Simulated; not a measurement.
# Co2As4, HSE06: a self-consistent calculation at fixed positions

Program: an electronic-structure code (development build), plane waves with its own PAW datasets. The cell is a known structure type with other elements put in, at an estimated volume. It was generated, and needn't be a real material.

## Input

Lengths are in Å, energies in eV and positions fractional. Keys for the starting density, mixing and convergence are left out.

```yaml
crystal:
  lattice:
    - [5.251167, 0.0, 0.0]
    - [0.0, 5.997865, 0.0]
    - [0.0, 0.0, 2.9084]
  atoms:
    - { symbol: Co, position: [0.0, 0.0, 0.0], spin: 3.0 }
    - { symbol: Co, position: [0.5, 0.5, 0.5], spin: 3.0 }
    - { symbol: As, position: [0.17067, 0.36607, 0.0] }
    - { symbol: As, position: [0.82933, 0.63393, 0.0] }
    - { symbol: As, position: [0.67067, 0.13393, 0.5] }
    - { symbol: As, position: [0.32933, 0.86607, 0.5] }
kpoints:
  mp_grid: { grid: [4, 3, 6], shift: [0, 0, 0] }
magnetization:
  spin_polarized: true
scf:
  occupations: { method: gaussian, width: 0.1419 }
hamiltonian:
  pseudopotentials: { kind: paw }
  xc: hse06
basis:
  ecutwfc: 420
```

## Result

- Free energy: -29678.5373 eV per cell, -4946.4229 eV per atom (its zero depends on the PAW datasets)
- Energy extrapolated to zero smearing: -29678.5324 eV per cell
- Valence electrons: 94
- k-points at the start of the run: 24
- Spin: collinear
- Total spin moment of the cell: about 2.0 μB

Electrons near each atom are the smooth valence density's integral over a sphere (radii in Å: Co 1.39, As 1.40). The spheres may overlap, only waves up to 11 Å⁻¹ are summed, and the values aren't ionic charges. The spin moments are the program's own, from other spheres that don't overlap.

| Atom | Electrons | Spin moment, μB |
|---|---|---|
| Co 1 | 17.16 | 1.26 |
| Co 2 | 17.16 | 1.26 |
| As 3 | 14.26 | -0.05 |
| As 4 | 14.26 | -0.05 |
| As 5 | 14.26 | -0.05 |
| As 6 | 14.26 | -0.05 |

Long-wave Fourier components of the smooth valence density, as its integral over the cell times exp(-iG·r), in electrons:

| h k l | d, Å | Re | Im |
|---|---|---|---|
| 1 1 0 | 3.951 | 13.6 | 0.00 |
| 1 -1 0 | 3.951 | 13.6 | 0.00 |
| 0 2 0 | 2.999 | 20.7 | 0.00 |
| 2 0 0 | 2.626 | 3.55 | 0.00 |
| 0 1 1 | 2.617 | -0.84 | 0.00 |
| 0 1 -1 | 2.617 | -0.84 | 0.00 |
| 1 2 0 | 2.604 | 31.5 | 0.00 |
| 1 -2 0 | 2.604 | -31.5 | 0.00 |
| 1 0 1 | 2.544 | 40.1 | 0.00 |
| 1 0 -1 | 2.544 | 40.1 | 0.00 |
| 2 1 0 | 2.405 | -21.3 | 0.00 |
| 2 -1 0 | 2.405 | 21.3 | 0.00 |
| 1 1 1 | 2.342 | -21.7 | 0.00 |
| 1 1 -1 | 2.342 | -21.7 | 0.00 |

This state isn't known to be the ground state.
